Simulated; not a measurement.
# WCu2S4, r2SCAN: a self-consistent calculation at fixed positions

Program: an electronic-structure code (development build), plane waves with its own PAW datasets. The cell matches entry 7117863 of the Crystallography Open Database, at 0.973 times its volume per atom.

## Input

Lengths are in Å, energies in eV and positions fractional. Keys for the starting density, mixing and convergence are left out.

```yaml
crystal:
  lattice:
    - [-2.6970604, 2.6970604, 4.98796757]
    - [2.6970604, -2.6970604, 4.98796757]
    - [2.6970604, 2.6970604, -4.98796757]
  atoms:
    - { symbol: W, position: [0.0, 0.0, 0.0] }
    - { symbol: Cu, position: [0.0, 0.5, 0.5] }
    - { symbol: Cu, position: [0.5, 0.0, 0.5] }
    - { symbol: S, position: [0.357, 0.357, 0.4762] }
    - { symbol: S, position: [0.643, 0.1192, 0.0] }
    - { symbol: S, position: [0.8808, 0.8808, 0.5238] }
    - { symbol: S, position: [0.1192, 0.643, 0.0] }
kpoints:
  mp_grid: { grid: [4, 4, 5], shift: [0.5, 0.5, 0.0] }
magnetization:
  spin_polarized: false
scf:
  occupations: { method: methfessel_paxton, width: 0.0766 }
  lower_state_search: "off"
hamiltonian:
  pseudopotentials: { kind: paw }
  xc: r2scan
basis:
  ecutwfc: 500
```

## Result

- Free energy: -27286.5070 eV per cell, -3898.0724 eV per atom (its zero depends on the PAW datasets)
- Energy extrapolated to zero smearing: -27286.5070 eV per cell
- Valence electrons: 76
- k-points at the start of the run: 26
- Spin: not polarised

Electrons near each atom are the smooth valence density's integral over a sphere (radii in Å: W 1.40, Cu 1.40, S 1.32). The spheres may overlap, only waves up to 11 Å⁻¹ are summed, and the values aren't ionic charges.

| Atom | Electrons |
|---|---|
| W 1 | 13.22 |
| Cu 2 | 19.06 |
| Cu 3 | 19.06 |
| S 4 | 5.62 |
| S 5 | 5.62 |
| S 6 | 5.62 |
| S 7 | 5.62 |

Long-wave Fourier components of the smooth valence density, as its integral over the cell times exp(-iG·r), in electrons:

| h k l | d, Å | Re | Im |
|---|---|---|---|
| 1 1 -1 | 4.988 | 46.1 | 0.00 |
| 0 1 0 | 4.745 | 11.4 | 0.00 |
| 0 1 -1 | 4.745 | 11.4 | 0.00 |
| 1 0 0 | 4.745 | 11.4 | 0.00 |
| 1 0 -1 | 4.745 | 11.4 | 0.00 |
| 0 0 1 | 3.814 | -22.6 | 0.00 |
| 1 -1 0 | 3.814 | -22.6 | 0.00 |
| 1 1 0 | 3.030 | -21.9 | 10.5 |
| 0 2 -1 | 3.030 | -21.9 | -10.5 |
| 1 1 -2 | 3.030 | -21.9 | 10.5 |
| 2 0 -1 | 3.030 | -21.9 | -10.5 |
| 1 2 -2 | 2.831 | 6.33 | 0.00 |
| 1 2 -1 | 2.831 | 6.33 | 0.00 |
| 2 1 -1 | 2.831 | 6.33 | 0.00 |

This state isn't known to be the ground state.
